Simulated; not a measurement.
# F6K3Y, r2SCAN: a self-consistent calculation at fixed positions

Program: an electronic-structure code (development build), plane waves with its own PAW datasets. The cell is disordered. It was generated, and needn't be a real material.

## Input

Lengths are in Å, energies in eV and positions fractional. Keys for the starting density, mixing and convergence are left out.

```yaml
crystal:
  lattice:
    - [5.897313, 0.571028, 0.60123]
    - [-0.857729, 6.44469, 0.131695]
    - [-0.850825, 0.393589, 5.312617]
  atoms:
    - { symbol: F, position: [0.691456, 0.364136, 0.234844] }
    - { symbol: F, position: [0.473366, 0.537556, 0.190908] }
    - { symbol: K, position: [0.901935, 0.744728, 0.032159] }
    - { symbol: K, position: [0.616975, 0.205435, 0.801839] }
    - { symbol: K, position: [0.104303, 0.320798, 0.447604] }
    - { symbol: F, position: [0.519003, 0.703098, 0.755392] }
    - { symbol: F, position: [0.487122, 0.53765, 0.517131] }
    - { symbol: F, position: [0.06542, 0.910052, 0.597136] }
    - { symbol: F, position: [0.820278, 0.591686, 0.593662] }
    - { symbol: "Y", position: [0.415592, 0.903651, 0.322635] }
kpoints:
  mp_grid: { grid: [3, 3, 4], shift: [0.0, 0.0, 0.0] }
magnetization:
  spin_polarized: false
scf:
  occupations: { method: fermi_dirac }
  lower_state_search: "off"
hamiltonian:
  pseudopotentials: { kind: paw }
  xc: r2scan
total_charge: -2
basis:
  ecutwfc: 500
```

## Result

- Free energy: -13332.7506 eV per cell, -1333.2751 eV per atom (its zero depends on the PAW datasets)
- Energy extrapolated to zero smearing: -13332.6696 eV per cell
- Valence electrons: 82
- k-points at the start of the run: 19
- Spin: not polarised

Electrons near each atom are the smooth valence density's integral over a sphere (radii in Å: F 0.96, K 1.40, Y 1.40). The spheres may overlap, only waves up to 11 Å⁻¹ are summed, and the values aren't ionic charges.

| Atom | Electrons |
|---|---|
| F 1 | 6.72 |
| F 2 | 6.73 |
| K 3 | 7.89 |
| K 4 | 7.89 |
| K 5 | 7.90 |
| F 6 | 6.69 |
| F 7 | 6.76 |
| F 8 | 6.69 |
| F 9 | 6.73 |
| Y 10 | 8.70 |

Long-wave Fourier components of the smooth valence density, as its integral over the cell times exp(-iG·r), in electrons:

| h k l | d, Å | Re | Im |
|---|---|---|---|
| 0 1 0 | 6.459 | -13.7 | 10.4 |
| 1 0 0 | 5.946 | -14.2 | 9.20 |
| 0 0 1 | 5.354 | -15.2 | -2.22 |
| 1 -1 0 | 4.437 | 8.18 | -9.10 |
| 0 1 1 | 4.369 | -0.71 | 5.94 |
| 1 1 0 | 4.314 | 10.8 | -10.8 |
| 1 0 -1 | 4.074 | 2.95 | 3.76 |
| 0 1 -1 | 3.913 | 9.01 | -3.80 |
| 1 0 1 | 3.890 | -7.17 | 11.6 |
| 1 -1 -1 | 3.620 | -5.68 | -6.54 |
| 1 1 1 | 3.429 | -5.12 | 10.7 |
| 1 1 -1 | 3.294 | 4.25 | 14.5 |
| 1 -1 1 | 3.244 | -2.57 | -0.41 |
| 0 2 0 | 3.229 | -1.75 | 3.43 |

This state isn't known to be the ground state.
